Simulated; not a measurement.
# Pb2Ti2O6, r2SCAN: a self-consistent calculation at fixed positions

Program: an electronic-structure code (development build), plane waves with its own PAW datasets. The cell matches entry 2107533 of the Crystallography Open Database, at 1.028 times its volume per atom.

## Input

Lengths are in Å, energies in eV and positions fractional. Keys for the starting density, mixing and convergence are left out.

```yaml
crystal:
  lattice:
    - [4.00704031, 0.0, 4.00704031]
    - [0.0, 4.00704031, 0.0]
    - [4.00704031, 0.0, -4.00704031]
  atoms:
    - { symbol: Pb, position: [0.0, 0.0, 0.0] }
    - { symbol: Pb, position: [0.5, 0.0, 0.5] }
    - { symbol: Ti, position: [0.0, 0.5, 0.5], spin: 1.0 }
    - { symbol: Ti, position: [0.5, 0.5, 0.0], spin: 1.0 }
    - { symbol: O, position: [0.25, 0.5, 0.75] }
    - { symbol: O, position: [0.75, 0.5, 0.25] }
    - { symbol: O, position: [0.0, 0.0, 0.5] }
    - { symbol: O, position: [0.5, 0.0, 0.0] }
    - { symbol: O, position: [0.25, 0.5, 0.25] }
    - { symbol: O, position: [0.75, 0.5, 0.75] }
kpoints:
  mp_grid: { grid: [3, 5, 3], shift: [0.0, 0.0, 0.0] }
magnetization:
  spin_polarized: true
scf:
  occupations: { method: fermi_dirac }
hamiltonian:
  pseudopotentials: { kind: paw }
  xc: r2scan
total_charge: 1
basis:
  ecutwfc: 500
```

## Result

- Free energy: -32280.6622 eV per cell, -3228.0662 eV per atom (its zero depends on the PAW datasets)
- Energy extrapolated to zero smearing: -32280.5898 eV per cell
- Valence electrons: 87
- k-points at the start of the run: 9
- Spin: collinear
- Total spin moment of the cell: about -0.8 μB

Electrons near each atom are the smooth valence density's integral over a sphere (radii in Å: Pb 1.40, Ti 1.40, O 0.95). The spheres may overlap, only waves up to 11 Å⁻¹ are summed, and the values aren't ionic charges. The spin moments are the program's own, from other spheres that don't overlap.

| Atom | Electrons | Spin moment, μB |
|---|---|---|
| Pb 1 | 11.67 | -0.01 |
| Pb 2 | 11.67 | -0.01 |
| Ti 3 | 11.48 | 0.04 |
| Ti 4 | 11.48 | 0.04 |
| O 5 | 5.64 | -0.14 |
| O 6 | 5.64 | -0.14 |
| O 7 | 5.64 | -0.15 |
| O 8 | 5.64 | -0.15 |
| O 9 | 5.64 | -0.14 |
| O 10 | 5.64 | -0.14 |

Long-wave Fourier components of the smooth valence density, as its integral over the cell times exp(-iG·r), in electrons:

| h k l | d, Å | Re | Im |
|---|---|---|---|
| 0 1 0 | 4.007 | -8.62 | 0.00 |
| 1 0 1 | 4.007 | -8.61 | 0.00 |
| 1 0 -1 | 4.007 | -8.61 | 0.00 |
| 0 0 2 | 2.833 | 18.9 | 0.00 |
| 1 1 1 | 2.833 | 18.9 | 0.00 |
| 1 1 -1 | 2.833 | 18.9 | 0.00 |
| 1 -1 1 | 2.833 | 18.9 | 0.00 |
| 1 -1 -1 | 2.833 | 18.9 | 0.00 |
| 2 0 0 | 2.833 | 18.9 | 0.00 |
| 0 1 2 | 2.313 | 21.4 | 0.00 |
| 0 1 -2 | 2.313 | 21.4 | 0.00 |
| 2 1 0 | 2.313 | 21.4 | 0.00 |
| 2 -1 0 | 2.313 | 21.4 | 0.00 |
| 0 2 0 | 2.003 | 36.3 | 0.00 |

This state isn't known to be the ground state.
